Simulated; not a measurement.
# SnEuF6, PBE: a self-consistent calculation at fixed positions

Program: an electronic-structure code (development build), plane waves with its own PAW datasets. The cell is a known structure type with other elements put in, then strained and with its atoms displaced. It was generated, and needn't be a real material.

## Input

Lengths are in Å, energies in eV and positions fractional. Keys for the starting density, mixing and convergence are left out.

```yaml
crystal:
  lattice:
    - [2.810212, 4.8316, -0.051995]
    - [-2.756964, 4.800857, -0.104869]
    - [0.028303, -3.289699, 4.836441]
  atoms:
    - { symbol: Sn, position: [0.008414, 0.010223, 0.032615] }
    - { symbol: Eu, position: [0.492329, 0.51525, 0.51776] }
    - { symbol: F, position: [0.451928, 0.81051, 0.28782] }
    - { symbol: F, position: [0.004705, 0.407557, 0.267264] }
    - { symbol: F, position: [0.842121, 0.972814, 0.219636] }
    - { symbol: F, position: [0.575662, 0.193827, 0.74318] }
    - { symbol: F, position: [0.964529, 0.541744, 0.717122] }
    - { symbol: F, position: [0.219783, 0.947565, 0.774374] }
kpoints:
  mp_grid: { grid: [4, 4, 4], shift: [0.5, 0.0, 0.0] }
magnetization:
  spin_polarized: false
scf:
  occupations: { method: fermi_dirac }
  lower_state_search: "off"
hamiltonian:
  pseudopotentials: { kind: paw }
  xc: pbe
basis:
  ecutwfc: 420
```

## Result

- Free energy: -19639.7626 eV per cell, -2454.9703 eV per atom (its zero depends on the PAW datasets)
- Energy extrapolated to zero smearing: -19639.3073 eV per cell
- Valence electrons: 73
- k-points at the start of the run: 32
- Spin: not polarised

Electrons near each atom are the smooth valence density's integral over a sphere (radii in Å: Sn 1.40, Eu 1.40, F 0.96). The spheres may overlap, only waves up to 11 Å⁻¹ are summed, and the values aren't ionic charges.

| Atom | Electrons |
|---|---|
| Sn 1 | 12.55 |
| Eu 2 | 14.59 |
| F 3 | 6.66 |
| F 4 | 6.74 |
| F 5 | 6.74 |
| F 6 | 6.66 |
| F 7 | 6.66 |
| F 8 | 6.69 |

Long-wave Fourier components of the smooth valence density, as its integral over the cell times exp(-iG·r), in electrons:

| h k l | d, Å | Re | Im |
|---|---|---|---|
| 0 0 1 | 4.782 | -4.05 | -0.49 |
| 1 1 -1 | 4.610 | 5.67 | 0.87 |
| 1 0 0 | 4.589 | 3.30 | 0.17 |
| 0 1 0 | 4.503 | 3.20 | 1.82 |
| 0 1 -1 | 4.049 | 19.1 | 2.03 |
| 1 0 -1 | 4.013 | 16.8 | 5.57 |
| 1 1 0 | 3.938 | 15.5 | -4.40 |
| 1 1 -2 | 2.922 | 14.6 | 4.87 |
| 1 0 1 | 2.882 | 21.6 | -4.34 |
| 0 1 1 | 2.827 | 23.9 | -5.27 |
| 2 1 -1 | 2.794 | 1.97 | 4.53 |
| 1 -1 0 | 2.783 | 3.23 | 1.10 |
| 1 2 -1 | 2.767 | 3.53 | -5.27 |
| 0 1 -2 | 2.499 | -3.96 | -0.27 |

This state isn't known to be the ground state.
